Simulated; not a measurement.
# Bi4Pr2Au2, PBE: a self-consistent calculation at fixed positions

Program: an electronic-structure code (development build), plane waves with its own PAW datasets. The cell matches entry 1561801 of the Crystallography Open Database, at 1.016 times its volume per atom.

## Input

Lengths are in Å, energies in eV and positions fractional. Keys for the starting density, mixing and convergence are left out.

```yaml
crystal:
  lattice:
    - [4.64592418, 0.0, 0.0]
    - [0.0, 4.64592418, 0.0]
    - [0.0, 0.0, 9.91645297]
  atoms:
    - { symbol: Bi, position: [0.25, 0.25, 0.81824], spin: 0.0 }
    - { symbol: Bi, position: [0.75, 0.75, 0.18176], spin: 0.0 }
    - { symbol: Pr, position: [0.75, 0.75, 0.7625], spin: 2.0 }
    - { symbol: Pr, position: [0.25, 0.25, 0.2375], spin: -2.0 }
    - { symbol: Bi, position: [0.75, 0.25, 0.5], spin: 0.0 }
    - { symbol: Bi, position: [0.25, 0.75, 0.5], spin: 0.0 }
    - { symbol: Au, position: [0.75, 0.25, 0.0], spin: 0.0 }
    - { symbol: Au, position: [0.25, 0.75, 0.0], spin: 0.0 }
kpoints:
  mp_grid: { grid: [4, 4, 2], shift: [0.5, 0.5, 0.5] }
magnetization:
  spin_polarized: true
scf:
  occupations: { method: fermi_dirac }
hamiltonian:
  pseudopotentials: { kind: paw }
  xc: pbe
basis:
  ecutwfc: 420
```

## Result

- Free energy: -89758.8621 eV per cell, -11219.8578 eV per atom (its zero depends on the PAW datasets)
- Energy extrapolated to zero smearing: -89758.6947 eV per cell
- Valence electrons: 124
- k-points at the start of the run: 16 (the crystal's symmetry wasn't imposed)
- Spin: collinear
- Total spin moment of the cell: about 0.0 μB

Electrons near each atom are the smooth valence density's integral over a sphere (radii in Å: Bi 1.40, Pr 1.40, Au 1.40). The spheres may overlap, only waves up to 11 Å⁻¹ are summed, and the values aren't ionic charges. The spin moments are the program's own, from other spheres that don't overlap.

| Atom | Electrons | Spin moment, μB |
|---|---|---|
| Bi 1 | 12.93 | -0.01 |
| Bi 2 | 12.93 | 0.01 |
| Pr 3 | 10.44 | 2.22 |
| Pr 4 | 10.44 | -2.22 |
| Bi 5 | 12.86 | 0.00 |
| Bi 6 | 12.86 | 0.00 |
| Au 7 | 17.87 | 0.00 |
| Au 8 | 17.87 | 0.00 |

Long-wave Fourier components of the smooth valence density, as its integral over the cell times exp(-iG·r), in electrons:

| h k l | d, Å | Re | Im |
|---|---|---|---|
| 0 0 1 | 9.916 | 21.7 | 0.00 |
| 0 0 2 | 4.958 | 21.4 | 0.00 |
| 0 1 1 | 4.207 | 2.94 | 0.00 |
| 0 1 -1 | 4.207 | -2.94 | 0.00 |
| 1 0 1 | 4.207 | 2.94 | 0.00 |
| 1 0 -1 | 4.207 | -2.94 | 0.00 |
| 0 1 2 | 3.390 | 11.4 | 0.00 |
| 0 1 -2 | 3.390 | -11.4 | 0.00 |
| 1 0 2 | 3.390 | 11.4 | 0.00 |
| 1 0 -2 | 3.390 | -11.4 | 0.00 |
| 0 0 3 | 3.305 | -11.7 | 0.00 |
| 1 1 0 | 3.285 | 12.7 | 0.00 |
| 1 -1 0 | 3.285 | -12.7 | 0.00 |
| 1 1 1 | 3.119 | 0.04 | 0.00 |

This state isn't known to be the ground state. An open f shell has many self-consistent states, and a run often ends in a higher one.
